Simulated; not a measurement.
# GeLiMgPd, PBEsol: a self-consistent calculation at fixed positions

Program: an electronic-structure code (development build), plane waves with its own PAW datasets. The cell is a known structure type with other elements put in, then strained and with its atoms displaced. It was generated, and needn't be a real material.

## Input

Lengths are in Å, energies in eV and positions fractional. Keys for the starting density, mixing and convergence are left out.

```yaml
crystal:
  lattice:
    - [-0.057187, 3.095398, 3.063034]
    - [3.023538, 0.023729, 2.982118]
    - [3.060253, 3.051196, -0.012985]
  atoms:
    - { symbol: Ge, position: [0.938709, 0.028466, 0.004921] }
    - { symbol: Li, position: [0.797575, 0.837229, 0.667691] }
    - { symbol: Mg, position: [0.516392, 0.52178, 0.544399] }
    - { symbol: Pd, position: [0.264389, 0.241581, 0.3096] }
kpoints:
  mp_grid: { grid: [5, 5, 5], shift: [0.5, 0.5, 0.5] }
magnetization:
  spin_polarized: false
scf:
  occupations: { method: fermi_dirac }
  lower_state_search: "off"
hamiltonian:
  pseudopotentials: { kind: paw }
  xc: pbesol
basis:
  ecutwfc: 420
```

## Result

- Free energy: -13276.7341 eV per cell, -3319.1835 eV per atom (its zero depends on the PAW datasets)
- Energy extrapolated to zero smearing: -13276.7166 eV per cell
- Valence electrons: 45
- k-points at the start of the run: 63
- Spin: not polarised

Electrons near each atom are the smooth valence density's integral over a sphere (radii in Å: Ge 1.40, Li 1.40, Mg 1.40, Pd 1.40). The spheres may overlap, only waves up to 11 Å⁻¹ are summed, and the values aren't ionic charges.

| Atom | Electrons |
|---|---|
| Ge 1 | 13.16 |
| Li 2 | 3.23 |
| Mg 3 | 9.28 |
| Pd 4 | 17.57 |

Long-wave Fourier components of the smooth valence density, as its integral over the cell times exp(-iG·r), in electrons:

| h k l | d, Å | Re | Im |
|---|---|---|---|
| 1 0 0 | 3.596 | 1.66 | -6.40 |
| 0 0 1 | 3.527 | -2.62 | -8.62 |
| 1 1 1 | 3.508 | 8.31 | 15.6 |
| 0 1 0 | 3.471 | 4.60 | -12.0 |
| 0 1 1 | 3.069 | 2.99 | -1.14 |
| 1 0 1 | 3.061 | 3.40 | 5.63 |
| 1 1 0 | 3.027 | 3.49 | 2.17 |
| 1 0 -1 | 2.189 | 22.1 | 5.40 |
| 2 1 1 | 2.177 | 19.9 | -4.27 |
| 1 -1 0 | 2.174 | 22.2 | 3.54 |
| 1 1 2 | 2.161 | 19.1 | -8.72 |
| 0 1 -1 | 2.129 | 21.4 | 1.72 |
| 1 2 1 | 2.123 | 20.8 | -7.61 |
| 1 -1 -1 | 1.871 | -1.45 | 7.20 |

This state isn't known to be the ground state.
